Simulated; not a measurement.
# W, PBE: a self-consistent calculation at fixed positions

Program: an electronic-structure code (development build), plane waves with its own PAW datasets. The system is an isolated atom, molecule or cluster in a periodic box.

## Input

Lengths are in Å, energies in eV and positions fractional. Keys for the starting density, mixing and convergence are left out.

```yaml
crystal:
  lattice:
    - [8.980368, 0.0, 0.0]
    - [0.0, 8.305255, 0.0]
    - [0.0, 0.0, 6.214686]
  atoms:
    - { symbol: W, position: [0.639246, 0.772668, 0.048118] }
kpoints:
  mp_grid: { grid: [1, 1, 1], shift: [0.0, 0.0, 0.0] }
magnetization:
  spin_polarized: false
scf:
  occupations: { method: fermi_dirac }
  lower_state_search: "off"
hamiltonian:
  pseudopotentials: { kind: paw }
  xc: pbe
basis:
  ecutwfc: 420
```

## Result

- Free energy: -10374.2500 eV per cell, -10374.2500 eV per atom (its zero depends on the PAW datasets)
- Energy extrapolated to zero smearing: -10373.9169 eV per cell
- Valence electrons: 14
- k-points at the start of the run: 1
- Spin: not polarised

Electrons near each atom are the smooth valence density's integral over a sphere (radii in Å: W 1.40). The spheres may overlap, only waves up to 11 Å⁻¹ are summed, and the values aren't ionic charges.

| Atom | Electrons |
|---|---|
| W 1 | 11.75 |

Long-wave Fourier components of the smooth valence density, as its integral over the cell times exp(-iG·r), in electrons:

| h k l | d, Å | Re | Im |
|---|---|---|---|
| 1 0 0 | 8.980 | -8.20 | 9.81 |
| 0 1 0 | 8.305 | 1.79 | 12.5 |
| 0 0 1 | 6.215 | 11.1 | -3.46 |
| 1 1 0 | 6.097 | -9.86 | -6.09 |
| 1 -1 0 | 6.097 | 7.75 | 8.61 |
| 1 0 1 | 5.110 | -4.11 | 9.91 |
| 1 0 -1 | 5.110 | -9.02 | 5.81 |
| 0 1 1 | 4.976 | 4.56 | 9.56 |
| 0 1 -1 | 4.976 | -1.69 | 10.5 |
| 2 0 0 | 4.490 | -1.80 | -9.92 |
| 1 1 1 | 4.352 | -9.53 | -2.45 |
| 1 1 -1 | 4.352 | -6.45 | -7.43 |
| 1 -1 1 | 4.352 | 8.46 | 5.02 |
| 1 -1 -1 | 4.352 | 4.10 | 8.94 |

This state isn't known to be the ground state.
